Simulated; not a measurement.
# Ca7S8, PBE: a self-consistent calculation at fixed positions

Program: an electronic-structure code (development build), plane waves with its own PAW datasets. The cell is a crystal's, with a point defect. It was generated, and needn't be a real material.

## Input

Lengths are in Å, energies in eV and positions fractional. Keys for the starting density, mixing and convergence are left out.

```yaml
crystal:
  lattice:
    - [0.0, 5.66873502, 5.66873502]
    - [5.66873502, 0.0, 5.66873502]
    - [5.66873502, 5.66873502, 0.0]
  atoms:
    - { symbol: Ca, position: [0.0, 0.0, 0.5] }
    - { symbol: Ca, position: [0.0, 0.5, 0.0] }
    - { symbol: Ca, position: [0.0, 0.5, 0.5] }
    - { symbol: Ca, position: [0.5, 0.0, 0.0] }
    - { symbol: Ca, position: [0.5, 0.0, 0.5] }
    - { symbol: Ca, position: [0.5, 0.5, 0.0] }
    - { symbol: Ca, position: [0.5, 0.5, 0.5] }
    - { symbol: S, position: [0.25, 0.25, 0.25] }
    - { symbol: S, position: [0.25, 0.25, 0.75], spin: 0.167 }
    - { symbol: S, position: [0.25, 0.75, 0.25], spin: 0.167 }
    - { symbol: S, position: [0.25, 0.75, 0.75], spin: 0.167 }
    - { symbol: S, position: [0.75, 0.25, 0.25], spin: 0.167 }
    - { symbol: S, position: [0.75, 0.25, 0.75], spin: 0.167 }
    - { symbol: S, position: [0.75, 0.75, 0.25], spin: 0.167 }
    - { symbol: S, position: [0.75, 0.75, 0.75] }
kpoints:
  mp_grid: { grid: [3, 3, 3], shift: [0.0, 0.0, 0.0] }
magnetization:
  spin_polarized: true
scf:
  occupations: { method: fermi_dirac, width: 0.0286 }
hamiltonian:
  pseudopotentials: { kind: paw }
  xc: pbe
basis:
  ecutwfc: 420
total_charge: -1
```

## Result

- Free energy: -19956.9016 eV per cell, -1330.4601 eV per atom (its zero depends on the PAW datasets)
- Energy extrapolated to zero smearing: -19956.8874 eV per cell
- Valence electrons: 119
- k-points at the start of the run: 4
- Spin: collinear
- Total spin moment of the cell: about 0.5 μB

Electrons near each atom are the smooth valence density's integral over a sphere (radii in Å: Ca 1.40, S 1.32). The spheres may overlap, only waves up to 11 Å⁻¹ are summed, and the values aren't ionic charges. The spin moments are the program's own, from other spheres that don't overlap.

| Atom | Electrons | Spin moment, μB |
|---|---|---|
| Ca 1 | 8.49 | 0.00 |
| Ca 2 | 8.49 | 0.00 |
| Ca 3 | 8.49 | 0.00 |
| Ca 4 | 8.49 | 0.00 |
| Ca 5 | 8.49 | 0.00 |
| Ca 6 | 8.49 | 0.00 |
| Ca 7 | 8.53 | 0.00 |
| S 8 | 5.43 | 0.01 |
| S 9 | 5.35 | 0.07 |
| S 10 | 5.35 | 0.07 |
| S 11 | 5.35 | 0.07 |
| S 12 | 5.35 | 0.07 |
| S 13 | 5.35 | 0.07 |
| S 14 | 5.35 | 0.07 |
| S 15 | 5.43 | 0.01 |

Long-wave Fourier components of the smooth valence density, as its integral over the cell times exp(-iG·r), in electrons:

| h k l | d, Å | Re | Im |
|---|---|---|---|
| 0 0 1 | 6.546 | -8.46 | 0.00 |
| 0 1 0 | 6.546 | -8.46 | 0.00 |
| 1 0 0 | 6.546 | -8.46 | 0.00 |
| 1 1 1 | 6.546 | -8.46 | 0.00 |
| 0 1 1 | 5.669 | -7.90 | 0.00 |
| 1 0 1 | 5.669 | -7.90 | 0.00 |
| 1 1 0 | 5.669 | -7.90 | 0.00 |
| 0 1 -1 | 4.008 | -6.77 | 0.00 |
| 1 0 -1 | 4.008 | -6.77 | 0.00 |
| 1 1 2 | 4.008 | -6.77 | 0.00 |
| 1 2 1 | 4.008 | -6.77 | 0.00 |
| 1 -1 0 | 4.008 | -6.77 | 0.00 |
| 2 1 1 | 4.008 | -6.77 | 0.00 |
| 0 1 2 | 3.418 | -6.14 | 0.00 |

This state isn't known to be the ground state.
